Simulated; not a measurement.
# Bi2Ba2S8B2, r2SCAN: a self-consistent calculation at fixed positions

Program: an electronic-structure code (development build), plane waves with its own PAW datasets. The cell is disordered. It was generated, and needn't be a real material.

## Input

Lengths are in Å, energies in eV and positions fractional. Keys for the starting density, mixing and convergence are left out.

```yaml
crystal:
  lattice:
    - [7.349509, -0.30199, -0.240598]
    - [-0.019958, 6.933167, -0.244464]
    - [-0.846914, -0.219903, 7.307601]
  atoms:
    - { symbol: Bi, position: [0.361496, 0.944404, 0.41783] }
    - { symbol: Bi, position: [0.57061, 0.295624, 0.691695] }
    - { symbol: Ba, position: [0.817342, 0.936002, 0.972283] }
    - { symbol: Ba, position: [0.307221, 0.648792, 0.927528] }
    - { symbol: S, position: [0.126028, 0.295427, 0.157116] }
    - { symbol: S, position: [0.769192, 0.418223, 0.060564] }
    - { symbol: S, position: [0.999931, 0.724626, 0.554816] }
    - { symbol: S, position: [0.173353, 0.071224, 0.733086] }
    - { symbol: S, position: [0.820884, 0.042468, 0.527472] }
    - { symbol: S, position: [0.817162, 0.398625, 0.422985] }
    - { symbol: S, position: [0.64248, 0.683406, 0.567916] }
    - { symbol: S, position: [0.487294, 0.327009, 0.229749] }
    - { symbol: B, position: [0.958947, 0.332784, 0.789115] }
    - { symbol: B, position: [0.031135, 0.628663, 0.23124] }
kpoints:
  mp_grid: { grid: [3, 3, 3], shift: [0.5, 0.0, 0.0] }
magnetization:
  spin_polarized: false
scf:
  occupations: { method: fermi_dirac }
  lower_state_search: "off"
hamiltonian:
  pseudopotentials: { kind: paw }
  xc: r2scan
basis:
  ecutwfc: 500
```

## Result

- Free energy: -44304.7321 eV per cell, -3164.6237 eV per atom (its zero depends on the PAW datasets)
- Energy extrapolated to zero smearing: -44304.6141 eV per cell
- Valence electrons: 104
- k-points at the start of the run: 14
- Spin: not polarised

Electrons near each atom are the smooth valence density's integral over a sphere (radii in Å: Bi 1.40, Ba 1.40, S 1.32, B 1.15). The spheres may overlap, only waves up to 11 Å⁻¹ are summed, and the values aren't ionic charges.

| Atom | Electrons |
|---|---|
| Bi 1 | 12.60 |
| Bi 2 | 12.68 |
| Ba 3 | 7.30 |
| Ba 4 | 7.30 |
| S 5 | 5.06 |
| S 6 | 5.13 |
| S 7 | 5.09 |
| S 8 | 5.10 |
| S 9 | 5.07 |
| S 10 | 5.05 |
| S 11 | 5.12 |
| S 12 | 5.05 |
| B 13 | 2.05 |
| B 14 | 2.08 |

Long-wave Fourier components of the smooth valence density, as the integral over the cell of the density times exp(-iG·r), in electrons:

| h k l | d, Å | Re | Im |
|---|---|---|---|
| 1 0 0 | 7.271 | -6.95 | 5.36 |
| 0 0 1 | 7.262 | -12.0 | 6.70 |
| 0 1 0 | 6.913 | 2.21 | -8.15 |
| 1 0 -1 | 5.571 | 14.5 | 1.41 |
| 0 1 -1 | 5.197 | -12.6 | -3.48 |
| 1 -1 0 | 5.148 | -7.74 | -14.5 |
| 1 1 0 | 4.883 | 8.82 | -1.52 |
| 0 1 1 | 4.837 | -7.65 | -0.54 |
| 1 0 1 | 4.793 | 1.84 | -4.71 |
| 1 1 -1 | 4.369 | 11.8 | -2.38 |
| 1 -1 -1 | 4.308 | 5.39 | 9.41 |
| 1 -1 1 | 4.099 | 9.49 | 20.6 |
| 1 1 1 | 3.796 | -3.77 | 17.8 |
| 2 0 0 | 3.635 | -2.87 | 5.34 |

This state isn't known to be the ground state.
